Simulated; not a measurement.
# Cl6C2H2, r2SCAN: a self-consistent calculation at fixed positions

Program: an electronic-structure code (development build), plane waves with its own PAW datasets. The cell is a known structure type with other elements put in, at an estimated volume. It was generated, and needn't be a real material.

## Input

Lengths are in Å, energies in eV and positions fractional. Keys for the starting density, mixing and convergence are left out.

```yaml
crystal:
  lattice:
    - [2.980194, 5.161845, 0.0]
    - [-2.980194, 5.161845, 0.0]
    - [0.0, 0.0, 6.571263]
  atoms:
    - { symbol: Cl, position: [0.356, 0.688, 0.0] }
    - { symbol: Cl, position: [0.312, 0.044, 0.5] }
    - { symbol: Cl, position: [0.956, 0.356, 0.0] }
    - { symbol: Cl, position: [0.644, 0.312, 0.5] }
    - { symbol: Cl, position: [0.688, 0.956, 0.0] }
    - { symbol: Cl, position: [0.044, 0.644, 0.5] }
    - { symbol: C, position: [0.66667, 0.66666, 0.096] }
    - { symbol: C, position: [0.33334, 0.33333, 0.596] }
    - { symbol: H, position: [0.66667, 0.66666, 0.239] }
    - { symbol: H, position: [0.33334, 0.33333, 0.739] }
kpoints:
  mp_grid: { grid: [4, 4, 3], shift: [0.0, 0.0, 0.5] }
magnetization:
  spin_polarized: false
scf:
  occupations: { method: methfessel_paxton, width: 0.2963 }
  lower_state_search: "off"
hamiltonian:
  pseudopotentials: { kind: paw }
  xc: r2scan
basis:
  ecutwfc: 500
```

## Result

- Free energy: -7037.2839 eV per cell, -703.7284 eV per atom (its zero depends on the PAW datasets)
- Energy extrapolated to zero smearing: -7037.2839 eV per cell
- Valence electrons: 52
- k-points at the start of the run: 8
- Spin: not polarised

Electrons near each atom are the smooth valence density's integral over a sphere (radii in Å: Cl 1.28, C 1.06, H 0.66). The spheres may overlap, only waves up to 11 Å⁻¹ are summed, and the values aren't ionic charges.

| Atom | Electrons |
|---|---|
| Cl 1 | 6.20 |
| Cl 2 | 6.20 |
| Cl 3 | 6.20 |
| Cl 4 | 6.20 |
| Cl 5 | 6.20 |
| Cl 6 | 6.20 |
| C 7 | 4.02 |
| C 8 | 4.02 |
| H 9 | 1.09 |
| H 10 | 1.09 |

Long-wave Fourier components of the smooth valence density, as its integral over the cell times exp(-iG·r), in electrons:

| h k l | d, Å | Re | Im |
|---|---|---|---|
| 1 0 0 | 5.162 | -4.34 | 0.00 |
| 0 1 0 | 5.162 | -4.34 | 0.00 |
| 1 1 0 | 5.162 | -4.34 | 0.00 |
| 0 1 1 | 4.059 | 3.89 | 7.91 |
| 0 1 -1 | 4.059 | -3.89 | 7.91 |
| 1 0 1 | 4.059 | 3.89 | 7.91 |
| 1 0 -1 | 4.059 | -3.89 | 7.91 |
| 1 1 1 | 4.059 | -3.89 | -7.91 |
| 1 1 -1 | 4.059 | 3.89 | -7.91 |
| 0 0 2 | 3.286 | 23.1 | -4.86 |
| 2 1 0 | 2.980 | -4.18 | 0.00 |
| 1 2 0 | 2.980 | -4.18 | 0.00 |
| 1 -1 0 | 2.980 | -4.18 | 0.00 |
| 1 0 2 | 2.772 | -0.31 | 1.84 |

This state isn't known to be the ground state.
